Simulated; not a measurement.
# O10Pb4Cr2, a composed functional: a self-consistent calculation at fixed positions

Program: an electronic-structure code (development build), plane waves with its own PAW datasets. The cell is a slab in vacuum. It was generated, and needn't be a real material.

## Input

Lengths are in Å, energies in eV and positions fractional. Keys for the starting density, mixing and convergence are left out.

```yaml
crystal:
  lattice:
    - [5.621893, 0.0, 0.0]
    - [-0.057481, -7.125688, 0.0]
    - [0.0, 0.0, 22.48494758]
  atoms:
    - { symbol: O, position: [0.701766, 0.062293, 0.58170526], spin: 0.0 }
    - { symbol: O, position: [0.187462, 0.392576, 0.46459499], spin: 0.0 }
    - { symbol: O, position: [0.708777, 0.391615, 0.47697703], spin: 0.0 }
    - { symbol: O, position: [0.198347, 0.11964, 0.58966821], spin: 0.0 }
    - { symbol: Pb, position: [0.981796, 0.025973, 0.47127004], spin: 0.0 }
    - { symbol: Pb, position: [0.470699, 0.444552, 0.58893026], spin: 0.0 }
    - { symbol: Pb, position: [0.451797, 0.765734, 0.3825426], spin: 0.0 }
    - { symbol: Pb, position: [0.453606, 0.28051, 0.37803068], spin: 0.0 }
    - { symbol: Cr, position: [0.418594, 0.966833, 0.57553023], spin: 3.0 }
    - { symbol: Cr, position: [0.936242, 0.525781, 0.48246872], spin: 3.0 }
    - { symbol: O, position: [0.21775, 0.04586, 0.39438562], spin: 0.0 }
    - { symbol: O, position: [0.714706, 0.057319, 0.39674767], spin: 0.0 }
    - { symbol: O, position: [0.911434, 0.753129, 0.43990891], spin: 0.0 }
    - { symbol: O, position: [0.41618, 0.789327, 0.62196932], spin: 0.0 }
    - { symbol: O, position: [0.4706, 0.918576, 0.50326225], spin: 0.0 }
    - { symbol: O, position: [0.971973, 0.614379, 0.55583191], spin: 0.0 }
kpoints:
  mp_grid: { grid: [3, 3, 1], shift: [0.5, 0.5, 0.0] }
magnetization:
  spin_polarized: true
scf:
  occupations: { method: fermi_dirac }
hamiltonian:
  pseudopotentials: { kind: paw }
  xc:
    exchange: { pbe: { weight: 1.0, kappa: 1.008, mu: 0.1561 } }
    correlation: lda
efield:
  axis: 3
  dipole_correction: true
  amplitude: 0.163
basis:
  ecutwfc: 420
```

## Result

- Free energy: -60056.4641 eV per cell, -3753.5290 eV per atom (its zero depends on the PAW datasets)
- Energy extrapolated to zero smearing: -60056.4363 eV per cell
- Valence electrons: 144
- k-points at the start of the run: 5
- Spin: collinear, with every site's spin moment under 0.01 μB

Electrons near each atom are the smooth valence density's integral over a sphere (radii in Å: O 0.95, Pb 1.40, Cr 1.40). The spheres may overlap, only waves up to 11 Å⁻¹ are summed, and the values aren't ionic charges.

| Atom | Electrons |
|---|---|
| O 1 | 5.55 |
| O 2 | 5.59 |
| O 3 | 5.73 |
| O 4 | 5.61 |
| Pb 5 | 12.03 |
| Pb 6 | 11.61 |
| Pb 7 | 11.75 |
| Pb 8 | 11.99 |
| Cr 9 | 16.26 |
| Cr 10 | 15.55 |
| O 11 | 5.63 |
| O 12 | 5.56 |
| O 13 | 5.62 |
| O 14 | 5.67 |
| O 15 | 5.64 |
| O 16 | 5.50 |

Long-wave Fourier components of the smooth valence density, as its integral over the cell times exp(-iG·r), in electrons:

| h k l | d, Å | Re | Im |
|---|---|---|---|
| 0 0 1 | 22.485 | -124 | -8.42 |
| 0 0 2 | 11.242 | 75.4 | 10.6 |
| 0 0 3 | 7.495 | -19.6 | -5.54 |
| 0 1 0 | 7.126 | 13.7 | -0.37 |
| 0 1 1 | 6.793 | -13.5 | -0.59 |
| 0 1 -1 | 6.793 | -7.50 | 1.03 |
| 0 1 2 | 6.019 | 5.73 | 0.62 |
| 0 1 -2 | 6.019 | -1.65 | -0.23 |
| 1 0 0 | 5.622 | -19.7 | -8.09 |
| 0 0 4 | 5.621 | -20.3 | -1.86 |
| 1 0 1 | 5.454 | 13.2 | 2.08 |
| 1 0 -1 | 5.454 | 8.18 | 7.12 |
| 0 1 3 | 5.164 | 6.54 | 0.94 |
| 0 1 -3 | 5.164 | 9.88 | -2.54 |

This state isn't known to be the ground state.
